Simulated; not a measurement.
# Mo4Se8Ga, r2SCAN: a self-consistent calculation at fixed positions

Program: an electronic-structure code (development build), plane waves with its own PAW datasets. The cell matches entry 4003991 of the Crystallography Open Database, at 1.008 times its volume per atom.

## Input

Lengths are in Å, energies in eV and positions fractional. Keys for the starting density, mixing and convergence are left out.

```yaml
crystal:
  lattice:
    - [3.619875, 2.08993, 5.829011]
    - [-3.619875, 2.08993, 5.829011]
    - [0.0, -4.17987, 5.829011]
  atoms:
    - { symbol: Mo, position: [0.4018, 0.4018, 0.4018] }
    - { symbol: Mo, position: [0.3974, 0.8061, 0.3974] }
    - { symbol: Mo, position: [0.3974, 0.3974, 0.8061] }
    - { symbol: Mo, position: [0.8061, 0.3974, 0.3974] }
    - { symbol: Se, position: [0.6355, 0.6355, 0.6355] }
    - { symbol: Se, position: [0.639, 0.0904, 0.639] }
    - { symbol: Se, position: [0.639, 0.639, 0.0904] }
    - { symbol: Se, position: [0.0904, 0.639, 0.639] }
    - { symbol: Se, position: [0.1366, 0.1366, 0.1366] }
    - { symbol: Se, position: [0.1384, 0.5905, 0.1384] }
    - { symbol: Se, position: [0.1384, 0.1384, 0.5905] }
    - { symbol: Se, position: [0.5905, 0.1384, 0.1384] }
    - { symbol: Ga, position: [0.0, 0.0, 0.0] }
kpoints:
  mp_grid: { grid: [3, 3, 3], shift: [0.5, 0.5, 0.5] }
magnetization:
  spin_polarized: false
scf:
  occupations: { method: fermi_dirac, width: 0.0954 }
  lower_state_search: "off"
hamiltonian:
  pseudopotentials: { kind: paw }
  xc: r2scan
basis:
  ecutwfc: 500
```

## Result

- Free energy: -67494.7446 eV per cell, -5191.9034 eV per atom (its zero depends on the PAW datasets)
- Energy extrapolated to zero smearing: -67494.6435 eV per cell
- Valence electrons: 197
- k-points at the start of the run: 6
- Spin: not polarised

Electrons near each atom are the smooth valence density's integral over a sphere (radii in Å: Mo 1.40, Se 1.40, Ga 1.40). The spheres may overlap, only waves up to 11 Å⁻¹ are summed, and the values aren't ionic charges.

| Atom | Electrons |
|---|---|
| Mo 1 | 12.78 |
| Mo 2 | 12.78 |
| Mo 3 | 12.78 |
| Mo 4 | 12.78 |
| Se 5 | 15.28 |
| Se 6 | 15.27 |
| Se 7 | 15.27 |
| Se 8 | 15.27 |
| Se 9 | 15.18 |
| Se 10 | 15.15 |
| Se 11 | 15.15 |
| Se 12 | 15.15 |
| Ga 13 | 12.20 |

Long-wave Fourier components of the smooth valence density, as its integral over the cell times exp(-iG·r), in electrons:

| h k l | d, Å | Re | Im |
|---|---|---|---|
| 0 1 0 | 5.902 | -12.9 | -9.85 |
| 1 0 0 | 5.902 | -12.9 | -9.85 |
| 0 0 1 | 5.902 | -12.9 | -9.85 |
| 1 1 1 | 5.829 | -14.0 | 9.96 |
| 1 1 0 | 5.095 | 8.70 | 0.08 |
| 0 1 1 | 5.095 | 8.70 | 0.08 |
| 1 0 1 | 5.095 | 8.70 | 0.08 |
| 1 -1 0 | 3.620 | 15.0 | 0.00 |
| 0 1 -1 | 3.620 | 15.0 | 0.00 |
| 1 0 -1 | 3.620 | 15.0 | 0.00 |
| 1 2 1 | 3.586 | 15.0 | -0.77 |
| 2 1 1 | 3.586 | 15.0 | -0.77 |
| 1 1 2 | 3.586 | 15.0 | -0.77 |
| 1 1 -1 | 3.086 | 15.8 | 10.8 |

This state isn't known to be the ground state.
